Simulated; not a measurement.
# Co4Nb4Sn4Si, r2SCAN: a self-consistent calculation at fixed positions

Program: an electronic-structure code (development build), plane waves with its own PAW datasets. The cell is a crystal's, with a point defect. It was generated, and needn't be a real material.

## Input

Lengths are in Å, energies in eV and positions fractional. Keys for the starting density, mixing and convergence are left out.

```yaml
crystal:
  lattice:
    - [-5.979292, 0.146243, 0.072122]
    - [-0.072122, -0.028394, 6.185577]
    - [2.807342, 6.195949, 3.028334]
  atoms:
    - { symbol: Co, position: [0.736382, 0.25504, 0.445669] }
    - { symbol: Co, position: [0.210821, 0.756891, 0.485861] }
    - { symbol: Co, position: [0.003024, 0.509767, 0.015169] }
    - { symbol: Co, position: [0.460852, 0.03296, 0.98789] }
    - { symbol: Nb, position: [0.88401, 0.152246, 0.249995] }
    - { symbol: Nb, position: [0.366742, 0.663674, 0.224349] }
    - { symbol: Nb, position: [0.640334, 0.891314, 0.716504] }
    - { symbol: Nb, position: [0.104689, 0.415093, 0.735471] }
    - { symbol: Sn, position: [0.926008, 0.085611, 0.954111] }
    - { symbol: Sn, position: [0.501455, 0.49138, 0.957957] }
    - { symbol: Sn, position: [0.806972, 0.750001, 0.499784] }
    - { symbol: Sn, position: [0.26597, 0.264785, 0.500452] }
    - { symbol: Si, position: [0.164619, 0.80765, 0.831543] }
kpoints:
  mp_grid: { grid: [4, 3, 3], shift: [0.0, 0.0, 0.5] }
magnetization:
  spin_polarized: false
scf:
  occupations: { method: fermi_dirac }
  lower_state_search: "off"
hamiltonian:
  pseudopotentials: { kind: paw }
  xc: r2scan
basis:
  ecutwfc: 500
```

## Result

- Free energy: -63563.4005 eV per cell, -4889.4923 eV per atom (its zero depends on the PAW datasets)
- Energy extrapolated to zero smearing: -63563.2284 eV per cell
- Valence electrons: 180
- k-points at the start of the run: 19
- Spin: not polarised

Electrons near each atom are the smooth valence density's integral over a sphere (radii in Å: Co 1.39, Nb 1.40, Sn 1.40, Si 1.40). The spheres may overlap, only waves up to 11 Å⁻¹ are summed, and the values aren't ionic charges.

| Atom | Electrons |
|---|---|
| Co 1 | 16.80 |
| Co 2 | 16.82 |
| Co 3 | 16.90 |
| Co 4 | 16.65 |
| Nb 5 | 11.86 |
| Nb 6 | 11.42 |
| Nb 7 | 11.48 |
| Nb 8 | 11.93 |
| Sn 9 | 12.63 |
| Sn 10 | 12.70 |
| Sn 11 | 12.91 |
| Sn 12 | 12.52 |
| Si 13 | 3.74 |

Long-wave Fourier components of the smooth valence density, as its integral over the cell times exp(-iG·r), in electrons:

| h k l | d, Å | Re | Im |
|---|---|---|---|
| 0 0 1 | 6.278 | -0.13 | 2.01 |
| 0 1 0 | 5.570 | -2.16 | -4.56 |
| 0 1 1 | 5.526 | -6.98 | -6.06 |
| 1 0 0 | 5.497 | 8.45 | -0.46 |
| 1 0 -1 | 5.296 | -8.39 | -0.78 |
| 1 1 0 | 4.349 | 2.37 | 9.35 |
| 1 -1 -1 | 4.245 | -4.30 | -1.67 |
| 1 1 1 | 3.622 | -18.5 | -39.5 |
| 1 -1 0 | 3.585 | -27.6 | 21.9 |
| 1 1 -1 | 3.529 | -7.81 | 21.4 |
| 1 0 1 | 3.507 | -3.19 | -2.06 |
| 0 1 -1 | 3.482 | 1.55 | -7.79 |
| 1 -1 -2 | 3.452 | -18.8 | -34.8 |
| 0 1 2 | 3.450 | 9.75 | 0.06 |

This state isn't known to be the ground state.
